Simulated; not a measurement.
# Ce3GaBr3, PBE: a self-consistent calculation at fixed positions

Program: an electronic-structure code (development build), plane waves with its own PAW datasets. The cell matches entry 8102915 of the Crystallography Open Database, at 1.043 times its volume per atom.

## Input

Lengths are in Å, energies in eV and positions fractional. Keys for the starting density, mixing and convergence are left out.

```yaml
crystal:
  lattice:
    - [6.08932, 0.0, 0.0]
    - [0.0, 6.08932, 0.0]
    - [0.0, 0.0, 6.08932]
  atoms:
    - { symbol: Ce, position: [0.5, 0.5, 0.0] }
    - { symbol: Ce, position: [0.0, 0.5, 0.5] }
    - { symbol: Ce, position: [0.5, 0.0, 0.5] }
    - { symbol: Ga, position: [0.5, 0.5, 0.5] }
    - { symbol: Br, position: [0.5, 0.0, 0.0] }
    - { symbol: Br, position: [0.0, 0.5, 0.0] }
    - { symbol: Br, position: [0.0, 0.0, 0.5] }
kpoints:
  mp_grid: { grid: [3, 3, 3], shift: [0.0, 0.0, 0.0] }
magnetization:
  spin_polarized: false
scf:
  occupations: { method: fermi_dirac }
  lower_state_search: "off"
hamiltonian:
  pseudopotentials: { kind: paw }
  xc: pbe
basis:
  ecutwfc: 420
```

## Result

- Free energy: -31867.9239 eV per cell, -4552.5606 eV per atom (its zero depends on the PAW datasets)
- Energy extrapolated to zero smearing: -31867.4525 eV per cell
- Valence electrons: 70
- k-points at the start of the run: 4
- Spin: not polarised

Electrons near each atom are the smooth valence density's integral over a sphere (radii in Å: Ce 1.40, Ga 1.40, Br 1.40). The spheres may overlap, only waves up to 11 Å⁻¹ are summed, and the values aren't ionic charges.

| Atom | Electrons |
|---|---|
| Ce 1 | 9.32 |
| Ce 2 | 9.32 |
| Ce 3 | 9.32 |
| Ga 4 | 12.10 |
| Br 5 | 6.14 |
| Br 6 | 6.14 |
| Br 7 | 6.14 |

Long-wave Fourier components of the smooth valence density, as its integral over the cell times exp(-iG·r), in electrons:

| h k l | d, Å | Re | Im |
|---|---|---|---|
| 0 0 1 | 6.089 | -15.5 | 0.00 |
| 0 1 0 | 6.089 | -15.5 | 0.00 |
| 1 0 0 | 6.089 | -15.5 | 0.00 |
| 0 1 1 | 4.306 | -0.79 | 0.00 |
| 0 1 -1 | 4.306 | -0.79 | 0.00 |
| 1 0 1 | 4.306 | -0.79 | 0.00 |
| 1 0 -1 | 4.306 | -0.79 | 0.00 |
| 1 1 0 | 4.306 | -0.79 | 0.00 |
| 1 -1 0 | 4.306 | -0.79 | 0.00 |
| 1 1 1 | 3.516 | -3.53 | 0.00 |
| 1 1 -1 | 3.516 | -3.53 | 0.00 |
| 1 -1 1 | 3.516 | -3.53 | 0.00 |
| 1 -1 -1 | 3.516 | -3.53 | 0.00 |
| 0 0 2 | 3.045 | 32.0 | 0.00 |

This state isn't known to be the ground state.
